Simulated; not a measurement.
# Li2ZrTeC6, PBE: a self-consistent calculation at fixed positions

Program: an electronic-structure code (development build), plane waves with its own PAW datasets. The cell is a known structure type with other elements put in, then strained and with its atoms displaced. It was generated, and needn't be a real material.

## Input

Lengths are in Å, energies in eV and positions fractional. Keys for the starting density, mixing and convergence are left out.

```yaml
crystal:
  lattice:
    - [2.595769, 4.495853, -0.001237]
    - [-2.599981, 4.498285, -0.002759]
    - [-2.597218, 1.498176, 4.635268]
  atoms:
    - { symbol: Li, position: [0.29501, 0.429315, 0.838796] }
    - { symbol: Li, position: [0.723997, 0.504479, 0.290572] }
    - { symbol: Zr, position: [0.962532, 0.002911, 0.993161] }
    - { symbol: Te, position: [0.498373, 0.012881, 0.535308] }
    - { symbol: C, position: [0.14575, 0.126571, 0.262004] }
    - { symbol: C, position: [0.703092, 0.898479, 0.217843] }
    - { symbol: C, position: [0.369263, 0.505855, 0.236424] }
    - { symbol: C, position: [0.220398, 0.176381, 0.696774] }
    - { symbol: C, position: [0.607032, 0.525562, 0.709735] }
    - { symbol: C, position: [0.942409, 0.855834, 0.741558] }
kpoints:
  mp_grid: { grid: [4, 5, 4], shift: [0.5, 0.0, 0.0] }
magnetization:
  spin_polarized: false
scf:
  occupations: { method: fermi_dirac }
  lower_state_search: "off"
hamiltonian:
  pseudopotentials: { kind: paw }
  xc: pbe
basis:
  ecutwfc: 420
```

## Result

- Free energy: -13052.9764 eV per cell, -1305.2976 eV per atom (its zero depends on the PAW datasets)
- Energy extrapolated to zero smearing: -13052.8828 eV per cell
- Valence electrons: 58
- k-points at the start of the run: 40
- Spin: not polarised

Electrons near each atom are the smooth valence density's integral over a sphere (radii in Å: Li 1.40, Zr 1.40, Te 1.40, C 1.06). The spheres may overlap, only waves up to 11 Å⁻¹ are summed, and the values aren't ionic charges.

| Atom | Electrons |
|---|---|
| Li 1 | 3.89 |
| Li 2 | 3.76 |
| Zr 3 | 11.31 |
| Te 4 | 15.42 |
| C 5 | 3.52 |
| C 6 | 3.69 |
| C 7 | 3.70 |
| C 8 | 3.90 |
| C 9 | 3.71 |
| C 10 | 3.77 |

Long-wave Fourier components of the smooth valence density, as its integral over the cell times exp(-iG·r), in electrons:

| h k l | d, Å | Re | Im |
|---|---|---|---|
| 0 0 1 | 4.637 | -3.96 | 2.68 |
| 0 1 1 | 4.281 | -2.81 | 3.59 |
| 1 1 0 | 4.280 | -3.91 | 2.44 |
| 1 0 0 | 4.279 | -4.79 | 0.08 |
| 0 1 0 | 3.780 | 16.0 | -1.93 |
| 1 0 -1 | 3.776 | 15.4 | 1.39 |
| 1 1 1 | 3.775 | 15.5 | 2.74 |
| 1 1 -1 | 2.752 | 15.5 | 4.50 |
| 1 0 1 | 2.751 | 15.3 | 0.46 |
| 0 1 2 | 2.751 | 14.6 | -5.99 |
| 1 -1 -1 | 2.598 | 9.39 | 3.71 |
| 1 2 1 | 2.598 | 9.97 | -1.69 |
| 2 1 0 | 2.596 | 12.0 | 2.56 |
| 0 1 -1 | 2.367 | -3.60 | -0.71 |

This state isn't known to be the ground state.
